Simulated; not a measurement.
# Y4CuK2, PBE with spin-orbit coupling: a self-consistent calculation at fixed positions

Program: an electronic-structure code (development build), plane waves with its own PAW datasets. The cell is a known structure type with other elements put in, at an estimated volume. It was generated, and needn't be a real material.

## Input

Lengths are in Å, energies in eV and positions fractional. Keys for the starting density, mixing and convergence are left out.

```yaml
crystal:
  lattice:
    - [7.348052, 0.0, 0.0]
    - [0.0, 7.348052, 0.0]
    - [0.0, 0.0, 4.273553]
  atoms:
    - { symbol: "Y", position: [0.23323, 0.23323, 0.0] }
    - { symbol: "Y", position: [0.76677, 0.23323, 0.0] }
    - { symbol: "Y", position: [0.76677, 0.76677, 0.0] }
    - { symbol: "Y", position: [0.23323, 0.76677, 0.0] }
    - { symbol: Cu, position: [0.0, 0.0, 0.0], spin: 1, spin_axis: [0.0, 0.0, 1.0] }
    - { symbol: K, position: [0.5, 0.0, 0.5] }
    - { symbol: K, position: [0.0, 0.5, 0.5] }
kpoints:
  mp_grid: { grid: [3, 3, 4], shift: [0.0, 0.0, 0.0] }
magnetization:
  noncollinear: true
  spin_orbit: true
scf:
  occupations: { method: fermi_dirac }
hamiltonian:
  pseudopotentials: { kind: paw_fr }
  xc: pbe
basis:
  ecutwfc: 420
```

## Result

- Free energy: -25090.5850 eV per cell, -3584.3693 eV per atom (its zero depends on the PAW datasets)
- Energy extrapolated to zero smearing: -25090.4614 eV per cell
- Valence electrons: 81
- k-points at the start of the run: 9
- Spin: spinor wavefunctions, with every site's spin moment under 0.01 μB

Electrons near each atom are the smooth valence density's integral over a sphere (radii in Å: Y 1.40, Cu 1.40, K 1.40). The spheres may overlap, only waves up to 11 Å⁻¹ are summed, and the values aren't ionic charges.

| Atom | Electrons |
|---|---|
| Y 1 | 8.95 |
| Y 2 | 8.95 |
| Y 3 | 8.95 |
| Y 4 | 8.95 |
| Cu 5 | 19.04 |
| K 6 | 8.01 |
| K 7 | 8.01 |

Long-wave Fourier components of the smooth valence density, as its integral over the cell times exp(-iG·r), in electrons:

| h k l | d, Å | Re | Im |
|---|---|---|---|
| 0 1 0 | 7.348 | 22.1 | 0.00 |
| 1 0 0 | 7.348 | 22.1 | 0.00 |
| 1 1 0 | 5.196 | 3.60 | 0.00 |
| 1 -1 0 | 5.196 | 3.60 | 0.00 |
| 0 0 1 | 4.274 | 32.6 | 0.00 |
| 0 1 1 | 3.694 | 18.7 | 0.00 |
| 0 1 -1 | 3.694 | 18.7 | 0.00 |
| 1 0 1 | 3.694 | 18.7 | 0.00 |
| 1 0 -1 | 3.694 | 18.7 | 0.00 |
| 0 2 0 | 3.674 | 2.95 | 0.00 |
| 2 0 0 | 3.674 | 2.95 | 0.00 |
| 1 1 1 | 3.301 | 26.0 | 0.00 |
| 1 1 -1 | 3.301 | 26.0 | 0.00 |
| 1 -1 1 | 3.301 | 26.0 | 0.00 |

This state isn't known to be the ground state.
